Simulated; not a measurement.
# Ni2Ga3, PBEsol +U: a self-consistent calculation at fixed positions

Program: an electronic-structure code (development build), plane waves with its own PAW datasets. The cell matches entry 7221118 of the Crystallography Open Database, at 0.975 times its volume per atom.

## Input

Lengths are in Å, energies in eV and positions fractional. Keys for the starting density, mixing and convergence are left out.

```yaml
crystal:
  lattice:
    - [4.01547431, 0.0, 0.0]
    - [-2.00773715, 3.4774999, 0.0]
    - [0.0, 0.0, 4.84831343]
  atoms:
    - { symbol: Ni, position: [0.3333, 0.6667, 0.138], spin: 2.0 }
    - { symbol: Ni, position: [0.6667, 0.3333, 0.862], spin: 2.0 }
    - { symbol: Ga, position: [0.0, 0.0, 0.0], spin: 0.0 }
    - { symbol: Ga, position: [0.3333, 0.6667, 0.625], spin: 0.0 }
    - { symbol: Ga, position: [0.6667, 0.3333, 0.375], spin: 0.0 }
kpoints:
  mp_grid: { grid: [5, 5, 4], shift: [0.0, 0.0, 0.0] }
magnetization:
  spin_polarized: true
scf:
  occupations: { method: fermi_dirac }
  lower_state_search: "off"
hamiltonian:
  pseudopotentials: { kind: paw }
  xc: pbesol
  hubbard:
    projectors: all-electron-ortho-atomic
    sites: [{ species: Ni, l: d, u_eff: 1.89 }]
basis:
  ecutwfc: 420
```

## Result

- Free energy: -22839.9951 eV per cell, -4567.9990 eV per atom (its zero depends on the PAW datasets)
- Energy extrapolated to zero smearing: -22839.9730 eV per cell
- Valence electrons: 75
- k-points at the start of the run: 33
- Spin: collinear, with every site's spin moment under 0.01 μB

Electrons near each atom are the smooth valence density's integral over a sphere (radii in Å: Ni 1.38, Ga 1.40). The spheres may overlap, only waves up to 11 Å⁻¹ are summed, and the values aren't ionic charges.

| Atom | Electrons |
|---|---|
| Ni 1 | 18.10 |
| Ni 2 | 18.10 |
| Ga 3 | 12.33 |
| Ga 4 | 12.31 |
| Ga 5 | 12.31 |

Long-wave Fourier components of the smooth valence density, as its integral over the cell times exp(-iG·r), in electrons:

| h k l | d, Å | Re | Im |
|---|---|---|---|
| 0 0 1 | 4.848 | 16.2 | 0.00 |
| 1 -1 0 | 3.478 | -14.6 | 0.00 |
| 1 0 0 | 3.478 | -14.6 | 0.00 |
| 0 1 0 | 3.478 | -14.6 | 0.00 |
| 1 -1 1 | 2.826 | 13.2 | 0.00 |
| 1 -1 -1 | 2.826 | -0.40 | 0.00 |
| 1 0 1 | 2.826 | -0.40 | 0.00 |
| 1 0 -1 | 2.826 | 13.2 | 0.00 |
| 0 1 1 | 2.826 | 13.2 | 0.00 |
| 0 1 -1 | 2.826 | -0.40 | 0.00 |
| 0 0 2 | 2.424 | 4.09 | 0.00 |
| 1 -2 0 | 2.008 | 41.8 | 0.00 |
| 2 -1 0 | 2.008 | 41.8 | 0.00 |
| 1 1 0 | 2.008 | 41.8 | 0.00 |

This state isn't known to be the ground state.
